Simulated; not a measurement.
# Cu4S8, PBEsol: a self-consistent calculation at fixed positions

Program: an electronic-structure code (development build), plane waves with its own PAW datasets. The cell matches entry 2101636 of the Crystallography Open Database, at 0.964 times its volume per atom.

## Input

Lengths are in Å, energies in eV and positions fractional. Keys for the starting density, mixing and convergence are left out.

```yaml
crystal:
  lattice:
    - [5.64015815, 0.0, 0.0]
    - [0.0, 5.63818227, 0.0]
    - [-0.00098794, 0.0, 5.63917021]
  atoms:
    - { symbol: Cu, position: [0.7591, 0.1, 0.494] }
    - { symbol: Cu, position: [0.2409, 0.6, 0.506] }
    - { symbol: Cu, position: [0.2513, 0.107, 0.998] }
    - { symbol: Cu, position: [0.7487, 0.607, 0.002] }
    - { symbol: S, position: [0.855, 0.004, 0.101] }
    - { symbol: S, position: [0.145, 0.504, 0.899] }
    - { symbol: S, position: [0.15, 0.003, 0.602] }
    - { symbol: S, position: [0.85, 0.503, 0.398] }
    - { symbol: S, position: [0.647, 0.212, 0.894] }
    - { symbol: S, position: [0.353, 0.712, 0.106] }
    - { symbol: S, position: [0.357, 0.211, 0.395] }
    - { symbol: S, position: [0.643, 0.711, 0.605] }
kpoints:
  mp_grid: { grid: [3, 3, 3], shift: [0.0, 0.0, 0.0] }
magnetization:
  spin_polarized: false
scf:
  occupations: { method: fermi_dirac }
hamiltonian:
  pseudopotentials: { kind: paw }
  xc: pbesol
basis:
  ecutwfc: 420
```

## Result

- Free energy: -33436.2936 eV per cell, -2786.3578 eV per atom (its zero depends on the PAW datasets)
- Energy extrapolated to zero smearing: -33436.1587 eV per cell
- Valence electrons: 124
- k-points at the start of the run: 10
- Spin: not polarised

Electrons near each atom are the smooth valence density's integral over a sphere (radii in Å: Cu 1.40, S 1.32). The spheres may overlap, only waves up to 11 Å⁻¹ are summed, and the values aren't ionic charges.

| Atom | Electrons |
|---|---|
| Cu 1 | 18.77 |
| Cu 2 | 18.77 |
| Cu 3 | 18.76 |
| Cu 4 | 18.76 |
| S 5 | 5.54 |
| S 6 | 5.54 |
| S 7 | 5.54 |
| S 8 | 5.54 |
| S 9 | 5.53 |
| S 10 | 5.53 |
| S 11 | 5.53 |
| S 12 | 5.53 |

Long-wave Fourier components of the smooth valence density, as the integral over the cell of the density times exp(-iG·r), in electrons:

| h k l | d, Å | Re | Im |
|---|---|---|---|
| 1 0 0 | 5.640 | 1.47 | 0.00 |
| 1 0 -1 | 3.988 | -3.28 | 0.00 |
| 1 0 1 | 3.987 | -0.34 | 0.00 |
| 1 1 0 | 3.987 | -1.01 | 0.67 |
| 1 -1 0 | 3.987 | 1.01 | 0.67 |
| 0 1 1 | 3.987 | -0.45 | -0.65 |
| 0 1 -1 | 3.987 | 0.45 | 0.65 |
| 1 1 -1 | 3.256 | -29.3 | -38.6 |
| 1 -1 -1 | 3.256 | 29.3 | -38.6 |
| 1 1 1 | 3.256 | -29.3 | -38.8 |
| 1 -1 1 | 3.256 | 29.3 | -38.8 |
| 2 0 0 | 2.820 | -61.1 | 0.00 |
| 0 0 2 | 2.820 | 61.3 | 0.00 |
| 0 2 0 | 2.819 | 16.1 | -59.0 |

This state isn't known to be the ground state.
